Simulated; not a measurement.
# Cr4Ni2, r2SCAN0: a self-consistent calculation at fixed positions

Program: an electronic-structure code (development build), plane waves with its own PAW datasets. The cell is a known structure type with other elements put in, at an estimated volume. It was generated, and needn't be a real material.

## Input

Lengths are in Å, energies in eV and positions fractional. Keys for the starting density, mixing and convergence are left out.

```yaml
crystal:
  lattice:
    - [-2.64079, 2.64079, 2.353109]
    - [2.64079, -2.64079, 2.353109]
    - [2.64079, 2.64079, -2.353109]
  atoms:
    - { symbol: Cr, position: [0.665, 0.165, 0.83], spin: 3.0 }
    - { symbol: Cr, position: [0.165, 0.335, 0.5], spin: -3.0 }
    - { symbol: Cr, position: [0.335, 0.835, 0.17], spin: 3.0 }
    - { symbol: Cr, position: [0.835, 0.665, 0.5], spin: -3.0 }
    - { symbol: Ni, position: [0.25, 0.25, 0.0], spin: 2.0 }
    - { symbol: Ni, position: [0.75, 0.75, 0.0], spin: -2.0 }
kpoints:
  mp_grid: { grid: [5, 5, 5], shift: [0, 0, 0] }
magnetization:
  spin_polarized: true
scf:
  occupations: { method: fermi_dirac }
hamiltonian:
  pseudopotentials: { kind: paw }
  xc: r2scan0
basis:
  ecutwfc: 500
```

## Result

- Free energy: -25204.3413 eV per cell, -4200.7235 eV per atom (its zero depends on the PAW datasets)
- Energy extrapolated to zero smearing: -25204.3328 eV per cell
- Valence electrons: 92
- k-points at the start of the run: 27
- Spin: collinear
- Total spin moment of the cell: about 0.0 μB

Electrons near each atom are the smooth valence density's integral over a sphere (radii in Å: Cr 1.40, Ni 1.38). The spheres may overlap, only waves up to 11 Å⁻¹ are summed, and the values aren't ionic charges. The spin moments are the program's own, from other spheres that don't overlap.

| Atom | Electrons | Spin moment, μB |
|---|---|---|
| Cr 1 | 13.89 | 3.06 |
| Cr 2 | 13.89 | -3.06 |
| Cr 3 | 13.89 | -3.06 |
| Cr 4 | 13.89 | 3.06 |
| Ni 5 | 18.94 | 0.31 |
| Ni 6 | 18.94 | -0.31 |

Long-wave Fourier components of the smooth valence density, as its integral over the cell times exp(-iG·r), in electrons:

| h k l | d, Å | Re | Im |
|---|---|---|---|
| 0 0 1 | 3.735 | 18.9 | 0.00 |
| 1 -1 0 | 3.735 | 18.9 | 0.00 |
| 1 -1 1 | 2.641 | 9.08 | 0.00 |
| 1 -1 -1 | 2.641 | 8.91 | 0.00 |
| 1 1 -1 | 2.353 | 7.30 | 0.00 |
| 0 1 -2 | 2.111 | -21.1 | 0.00 |
| 1 0 1 | 2.111 | -21.1 | 0.00 |
| 0 1 1 | 2.111 | 21.2 | 0.00 |
| 2 -1 0 | 2.111 | 21.1 | 0.00 |
| 1 0 -2 | 2.111 | 21.2 | 0.00 |
| 1 -2 0 | 2.111 | -21.2 | 0.00 |
| 1 -2 1 | 2.111 | 21.1 | 0.00 |
| 2 -1 -1 | 2.111 | -21.2 | 0.00 |
| 0 2 -1 | 1.991 | -27.8 | 0.00 |

This state isn't known to be the ground state.
